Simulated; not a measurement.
# O8S4, r2SCAN: a self-consistent calculation at fixed positions

Program: an electronic-structure code (development build), plane waves with its own PAW datasets. The cell is a known structure type with other elements put in, then strained and with its atoms displaced. It was generated, and needn't be a real material.

## Input

Lengths are in Å, energies in eV and positions fractional. Keys for the starting density, mixing and convergence are left out.

```yaml
crystal:
  lattice:
    - [5.005547, 0.192341, 0.153286]
    - [0.16952, 4.426267, -0.027275]
    - [0.227589, -0.045949, 7.331117]
  atoms:
    - { symbol: O, position: [0.263447, 0.138396, 0.841383] }
    - { symbol: O, position: [0.75462, 0.861709, 0.342503] }
    - { symbol: O, position: [0.765029, 0.145073, 0.83852] }
    - { symbol: O, position: [0.252102, 0.842725, 0.34425] }
    - { symbol: O, position: [0.496698, 0.633355, 0.960505] }
    - { symbol: O, position: [0.494629, 0.390222, 0.459063] }
    - { symbol: O, position: [0.013045, 0.743067, 0.673519] }
    - { symbol: O, position: [0.002576, 0.251416, 0.169763] }
    - { symbol: S, position: [0.501416, 0.265247, 0.9942] }
    - { symbol: S, position: [0.519434, 0.744936, 0.514736] }
    - { symbol: S, position: [0.005138, 0.114629, 0.370889] }
    - { symbol: S, position: [0.996264, 0.881161, 0.884901] }
kpoints:
  mp_grid: { grid: [4, 4, 3], shift: [0.0, 0.5, 0.5] }
magnetization:
  spin_polarized: false
scf:
  occupations: { method: fermi_dirac, width: 0.0472 }
  lower_state_search: "off"
hamiltonian:
  pseudopotentials: { kind: paw }
  xc: r2scan
basis:
  ecutwfc: 500
```

## Result

- Free energy: -8157.8498 eV per cell, -679.8208 eV per atom (its zero depends on the PAW datasets)
- Energy extrapolated to zero smearing: -8157.8498 eV per cell
- Valence electrons: 72
- k-points at the start of the run: 24
- Spin: not polarised

Electrons near each atom are the smooth valence density's integral over a sphere (radii in Å: O 0.95, S 1.32). The spheres may overlap, only waves up to 11 Å⁻¹ are summed, and the values aren't ionic charges.

| Atom | Electrons |
|---|---|
| O 1 | 5.64 |
| O 2 | 5.69 |
| O 3 | 5.83 |
| O 4 | 5.71 |
| O 5 | 5.64 |
| O 6 | 5.64 |
| O 7 | 5.64 |
| O 8 | 5.72 |
| S 9 | 6.05 |
| S 10 | 5.82 |
| S 11 | 6.51 |
| S 12 | 6.25 |

Long-wave Fourier components of the smooth valence density, as its integral over the cell times exp(-iG·r), in electrons:

| h k l | d, Å | Re | Im |
|---|---|---|---|
| 0 0 1 | 7.320 | 0.22 | 0.43 |
| 1 0 0 | 4.987 | 0.21 | -0.40 |
| 0 1 0 | 4.416 | 9.80 | 0.85 |
| 1 0 1 | 4.247 | 0.33 | -0.67 |
| 1 0 -1 | 4.007 | 0.05 | 0.49 |
| 0 1 -1 | 3.808 | 1.13 | -9.74 |
| 0 1 1 | 3.755 | -0.05 | -9.41 |
| 0 0 2 | 3.660 | 1.34 | 19.7 |
| 1 1 0 | 3.441 | 11.4 | -0.04 |
| 1 -1 0 | 3.186 | 9.92 | 0.94 |
| 1 1 1 | 3.151 | -8.15 | -3.59 |
| 1 1 -1 | 3.078 | 7.72 | -3.35 |
| 1 0 2 | 3.043 | -17.0 | -6.44 |
| 1 -1 1 | 2.978 | 8.16 | 2.30 |

This state isn't known to be the ground state.
